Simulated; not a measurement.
# YIr2Si2, a composed functional: a self-consistent calculation at fixed positions

Program: an electronic-structure code (development build), plane waves with its own PAW datasets. The cell is strained, with displaced atoms. It was generated, and needn't be a real material.

## Input

Lengths are in Å, energies in eV and positions fractional. Keys for the starting density, mixing and convergence are left out.

```yaml
crystal:
  lattice:
    - [-0.007077, 3.900441, 0.001537]
    - [3.911382, -0.007077, 0.031029]
    - [1.914209, 1.944802, -4.832606]
  atoms:
    - { symbol: "Y", position: [0.026914, 0.115867, 0.975138] }
    - { symbol: Ir, position: [0.792434, 0.227198, 0.483966] }
    - { symbol: Ir, position: [0.30149, 0.768187, 0.534123] }
    - { symbol: Si, position: [0.430335, 0.422658, 0.195347] }
    - { symbol: Si, position: [0.694604, 0.608575, 0.72956] }
kpoints:
  mp_grid: { grid: [3, 3, 2], shift: [0, 0, 0] }
magnetization:
  spin_polarized: false
scf:
  occupations: { method: methfessel_paxton, width: 0.1181 }
hamiltonian:
  pseudopotentials: { kind: paw }
  xc: { exchange: pbe, correlation: pbe, exx: { coeff: 0.079 } }
basis:
  ecutwfc: 420
```

## Result

The hybrid ran on the mesh above. Its free energy and density were then corrected to a 5×5×4 mesh, by adding the change that a PBE run showed between the two meshes.

- Free energy: -28994.0317 eV per cell, -5798.8063 eV per atom (its zero depends on the PAW datasets)
- Valence electrons: 53
- k-points at the start of the run: 10
- Spin: not polarised

Electrons near each atom are the smooth valence density's integral over a sphere (radii in Å: Y 1.40, Ir 1.40, Si 1.40). The spheres may overlap, only waves up to 11 Å⁻¹ are summed, and the values aren't ionic charges.

| Atom | Electrons |
|---|---|
| Y 1 | 9.21 |
| Ir 2 | 16.61 |
| Ir 3 | 16.67 |
| Si 4 | 4.04 |
| Si 5 | 5.12 |

Long-wave Fourier components of the smooth valence density, as its integral over the cell times exp(-iG·r), in electrons:

| h k l | d, Å | Re | Im |
|---|---|---|---|
| 0 0 1 | 4.848 | -18.6 | 2.98 |
| 0 1 0 | 3.647 | 4.94 | -4.02 |
| 1 0 0 | 3.620 | 3.62 | 0.01 |
| 1 0 1 | 3.618 | 7.82 | -1.15 |
| 0 1 1 | 3.607 | -3.37 | -3.58 |
| 1 -1 0 | 2.767 | -11.8 | 7.61 |
| 1 1 1 | 2.757 | -11.2 | 2.13 |
| 0 1 -1 | 2.511 | 3.67 | -3.36 |
| 1 0 -1 | 2.490 | 2.42 | -1.22 |
| 1 0 2 | 2.488 | -0.40 | 2.81 |
| 0 1 2 | 2.473 | 11.3 | -2.09 |
| 0 0 2 | 2.424 | 17.4 | -0.94 |
| 1 -1 1 | 2.414 | 17.6 | -3.01 |
| 1 1 0 | 2.409 | 17.1 | -7.33 |

This state isn't known to be the ground state.
